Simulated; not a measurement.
# LaB3Ir, a composed functional +U: a self-consistent calculation at fixed positions

Program: an electronic-structure code (development build), plane waves with its own PAW datasets. The cell is a known structure type with other elements put in, at an estimated volume. It was generated, and needn't be a real material.

## Input

Lengths are in Å, energies in eV and positions fractional. Keys for the starting density, mixing and convergence are left out.

```yaml
crystal:
  lattice:
    - [0.0, 3.85086888, 0.0]
    - [3.85086888, 0.0, 0.0]
    - [1.92543393, 1.92543393, -4.4242679]
  atoms:
    - { symbol: La, position: [0.0, 0.0, 0.0] }
    - { symbol: B, position: [0.7615, 0.2615, 0.477] }
    - { symbol: B, position: [0.2615, 0.7615, 0.477] }
    - { symbol: Ir, position: [0.6553, 0.6553, 0.6894] }
    - { symbol: B, position: [0.4112, 0.4112, 0.1776] }
kpoints:
  mp_grid: { grid: [5, 5, 4], shift: [0.0, 0.0, 0.0] }
magnetization:
  spin_polarized: false
scf:
  occupations: { method: methfessel_paxton, width: 0.2131 }
  lower_state_search: "off"
hamiltonian:
  pseudopotentials: { kind: paw }
  xc:
    exchange: { pbe: { weight: 1.0, kappa: 0.721, mu: 0.1281 } }
    correlation: lda
  hubbard:
    projectors: all-electron-ortho-atomic
    sites: [{ species: Ir, l: d, u_eff: 1.71 }]
basis:
  ecutwfc: 420
```

## Result

- Free energy: -18565.4513 eV per cell, -3713.0903 eV per atom (its zero depends on the PAW datasets)
- Energy extrapolated to zero smearing: -18565.4511 eV per cell
- Valence electrons: 37
- k-points at the start of the run: 33
- Spin: not polarised

Electrons near each atom are the smooth valence density's integral over a sphere (radii in Å: La 1.40, B 1.15, Ir 1.40). The spheres may overlap, only waves up to 11 Å⁻¹ are summed, and the values aren't ionic charges.

| Atom | Electrons |
|---|---|
| La 1 | 8.44 |
| B 2 | 2.76 |
| B 3 | 2.76 |
| Ir 4 | 16.60 |
| B 5 | 2.64 |

Eigenvalues of the Hubbard occupation matrices (for one spin):

- Ir 4 5d: 0.72 0.75 0.79 0.80 0.85

Long-wave Fourier components of the smooth valence density, as its integral over the cell times exp(-iG·r), in electrons:

| h k l | d, Å | Re | Im |
|---|---|---|---|
| 0 0 1 | 4.424 | -1.32 | 9.71 |
| 0 1 0 | 3.531 | -2.69 | 8.67 |
| 1 0 0 | 3.531 | -2.69 | 8.67 |
| 0 1 1 | 3.531 | -2.69 | -8.66 |
| 1 0 1 | 3.531 | -2.69 | -8.66 |
| 1 1 1 | 2.723 | 11.2 | 0.00 |
| 1 -1 0 | 2.723 | 11.2 | 0.00 |
| 0 1 -1 | 2.342 | 9.65 | 0.71 |
| 1 0 -1 | 2.342 | 9.65 | 0.71 |
| 0 1 2 | 2.342 | 9.65 | -0.71 |
| 1 0 2 | 2.342 | 9.65 | -0.71 |
| 1 1 0 | 2.319 | 1.49 | -6.29 |
| 1 1 2 | 2.319 | 1.49 | 6.28 |
| 1 -1 1 | 2.319 | 1.49 | 6.28 |

This state isn't known to be the ground state.
